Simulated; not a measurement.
# Pt4Li4Sr4, PBE: a self-consistent calculation at fixed positions

Program: an electronic-structure code (development build), plane waves with its own PAW datasets. The cell is a known structure type with other elements put in, then strained and with its atoms displaced. It was generated, and needn't be a real material.

## Input

Lengths are in Å, energies in eV and positions fractional. Keys for the starting density, mixing and convergence are left out.

```yaml
crystal:
  lattice:
    - [7.048669, -0.060345, -0.081823]
    - [-0.037174, 4.224722, 0.013785]
    - [-0.085622, 0.023416, 7.194309]
  atoms:
    - { symbol: Pt, position: [0.279357, 0.248534, 0.395094] }
    - { symbol: Pt, position: [0.213417, 0.746474, 0.90291] }
    - { symbol: Pt, position: [0.811535, 0.277781, 0.111944] }
    - { symbol: Pt, position: [0.708932, 0.796656, 0.611864] }
    - { symbol: Li, position: [0.154851, 0.229155, 0.061693] }
    - { symbol: Li, position: [0.338245, 0.737671, 0.564506] }
    - { symbol: Li, position: [0.660668, 0.219213, 0.422954] }
    - { symbol: Li, position: [0.82393, 0.755342, 0.919845] }
    - { symbol: Sr, position: [0.019455, 0.262871, 0.697952] }
    - { symbol: Sr, position: [0.458003, 0.751851, 0.177103] }
    - { symbol: Sr, position: [0.515529, 0.253522, 0.812314] }
    - { symbol: Sr, position: [0.974404, 0.728163, 0.32511] }
kpoints:
  mp_grid: { grid: [3, 4, 3], shift: [0.0, 0.5, 0.0] }
magnetization:
  spin_polarized: false
scf:
  occupations: { method: fermi_dirac }
  lower_state_search: "off"
hamiltonian:
  pseudopotentials: { kind: paw }
  xc: pbe
basis:
  ecutwfc: 420
```

## Result

- Free energy: -65091.4563 eV per cell, -5424.2880 eV per atom (its zero depends on the PAW datasets)
- Energy extrapolated to zero smearing: -65091.3613 eV per cell
- Valence electrons: 124
- k-points at the start of the run: 18
- Spin: not polarised

Electrons near each atom are the smooth valence density's integral over a sphere (radii in Å: Pt 1.40, Li 1.40, Sr 1.40). The spheres may overlap, only waves up to 11 Å⁻¹ are summed, and the values aren't ionic charges.

| Atom | Electrons |
|---|---|
| Pt 1 | 17.12 |
| Pt 2 | 17.18 |
| Pt 3 | 17.10 |
| Pt 4 | 17.15 |
| Li 5 | 3.44 |
| Li 6 | 3.26 |
| Li 7 | 3.33 |
| Li 8 | 3.33 |
| Sr 9 | 8.30 |
| Sr 10 | 8.33 |
| Sr 11 | 8.28 |
| Sr 12 | 8.33 |

Long-wave Fourier components of the smooth valence density, as its integral over the cell times exp(-iG·r), in electrons:

| h k l | d, Å | Re | Im |
|---|---|---|---|
| 0 0 1 | 7.193 | 0.88 | 0.13 |
| 1 0 0 | 7.046 | 2.78 | -1.92 |
| 1 0 -1 | 5.093 | 6.97 | 0.89 |
| 1 0 1 | 4.976 | 3.85 | -3.83 |
| 0 1 0 | 4.224 | 0.60 | -0.38 |
| 0 1 1 | 3.652 | -18.2 | 4.46 |
| 1 -1 0 | 3.651 | -3.05 | 4.66 |
| 0 1 -1 | 3.633 | 9.65 | -2.33 |
| 0 0 2 | 3.596 | 1.55 | 0.32 |
| 1 1 0 | 3.596 | -2.84 | -0.83 |
| 2 0 0 | 3.523 | -25.7 | 3.39 |
| 1 -1 -1 | 3.279 | -27.0 | -4.15 |
| 1 0 -2 | 3.234 | -35.8 | -3.33 |
| 1 -1 1 | 3.233 | -32.0 | -0.81 |

This state isn't known to be the ground state.
